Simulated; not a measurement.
# Rb2Cl4O8, a composed functional: a self-consistent calculation at fixed positions

Program: an electronic-structure code (development build), plane waves with its own PAW datasets. The cell is a slab in vacuum. It was generated, and needn't be a real material.

## Input

Lengths are in Å, energies in eV and positions fractional. Keys for the starting density, mixing and convergence are left out.

```yaml
crystal:
  lattice:
    - [6.2228, 0.0, 0.0]
    - [0.190549, -6.054646, 0.0]
    - [0.0, 0.0, 22.04390978]
  atoms:
    - { symbol: Rb, position: [0.290532, 0.738424, 0.38559403] }
    - { symbol: Rb, position: [0.797789, 0.221481, 0.39424837] }
    - { symbol: Cl, position: [0.81325, 0.729103, 0.48570526] }
    - { symbol: Cl, position: [0.330404, 0.736339, 0.57146218] }
    - { symbol: Cl, position: [0.817579, 0.234639, 0.57175145] }
    - { symbol: Cl, position: [0.318865, 0.232687, 0.48784851] }
    - { symbol: O, position: [0.665021, 0.874961, 0.45323691] }
    - { symbol: O, position: [0.488788, 0.873804, 0.60855725] }
    - { symbol: O, position: [0.160241, 0.586141, 0.60630635] }
    - { symbol: O, position: [0.965861, 0.602239, 0.44737504] }
    - { symbol: O, position: [0.99431, 0.09866, 0.61262185] }
    - { symbol: O, position: [0.150216, 0.1004, 0.4423818] }
    - { symbol: O, position: [0.459153, 0.384855, 0.44249521] }
    - { symbol: O, position: [0.660939, 0.381529, 0.61440597] }
kpoints:
  mp_grid: { grid: [3, 3, 1], shift: [0.0, 0.5, 0.0] }
magnetization:
  spin_polarized: false
scf:
  occupations: { method: fermi_dirac }
  lower_state_search: "off"
hamiltonian:
  pseudopotentials: { kind: paw }
  xc: { exchange: r2scan, correlation: pbesol }
efield:
  axis: 3
  dipole_correction: true
  amplitude: -0.061
basis:
  ecutwfc: 500
```

## Result

- Free energy: -15453.0674 eV per cell, -1103.7905 eV per atom (its zero depends on the PAW datasets)
- Energy extrapolated to zero smearing: -15452.9084 eV per cell
- Valence electrons: 94
- k-points at the start of the run: 5
- Spin: not polarised

Electrons near each atom are the smooth valence density's integral over a sphere (radii in Å: Rb 1.40, Cl 1.28, O 0.95). The spheres may overlap, only waves up to 11 Å⁻¹ are summed, and the values aren't ionic charges.

| Atom | Electrons |
|---|---|
| Rb 1 | 7.51 |
| Rb 2 | 7.54 |
| Cl 3 | 8.28 |
| Cl 4 | 7.24 |
| Cl 5 | 7.01 |
| Cl 6 | 6.85 |
| O 7 | 6.01 |
| O 8 | 5.68 |
| O 9 | 5.58 |
| O 10 | 5.98 |
| O 11 | 5.57 |
| O 12 | 5.69 |
| O 13 | 5.74 |
| O 14 | 5.60 |

Long-wave Fourier components of the smooth valence density, as its integral over the cell times exp(-iG·r), in electrons:

| h k l | d, Å | Re | Im |
|---|---|---|---|
| 0 0 1 | 22.044 | -80.7 | 1.30 |
| 0 0 2 | 11.022 | 47.1 | -0.20 |
| 0 0 3 | 7.348 | -8.16 | -4.53 |
| 1 0 0 | 6.220 | 0.30 | 0.04 |
| 0 1 0 | 6.055 | 0.03 | 0.14 |
| 1 0 1 | 5.986 | -1.10 | -0.73 |
| 1 0 -1 | 5.986 | 0.53 | 0.19 |
| 0 1 1 | 5.838 | 0.45 | -0.66 |
| 0 1 -1 | 5.838 | -0.47 | 0.23 |
| 0 0 4 | 5.511 | -20.5 | 12.2 |
| 1 0 2 | 5.417 | 0.97 | 1.69 |
| 1 0 -2 | 5.417 | -0.55 | -0.08 |
| 0 1 2 | 5.307 | -0.21 | 1.12 |
| 0 1 -2 | 5.307 | 0.18 | -0.20 |

This state isn't known to be the ground state.
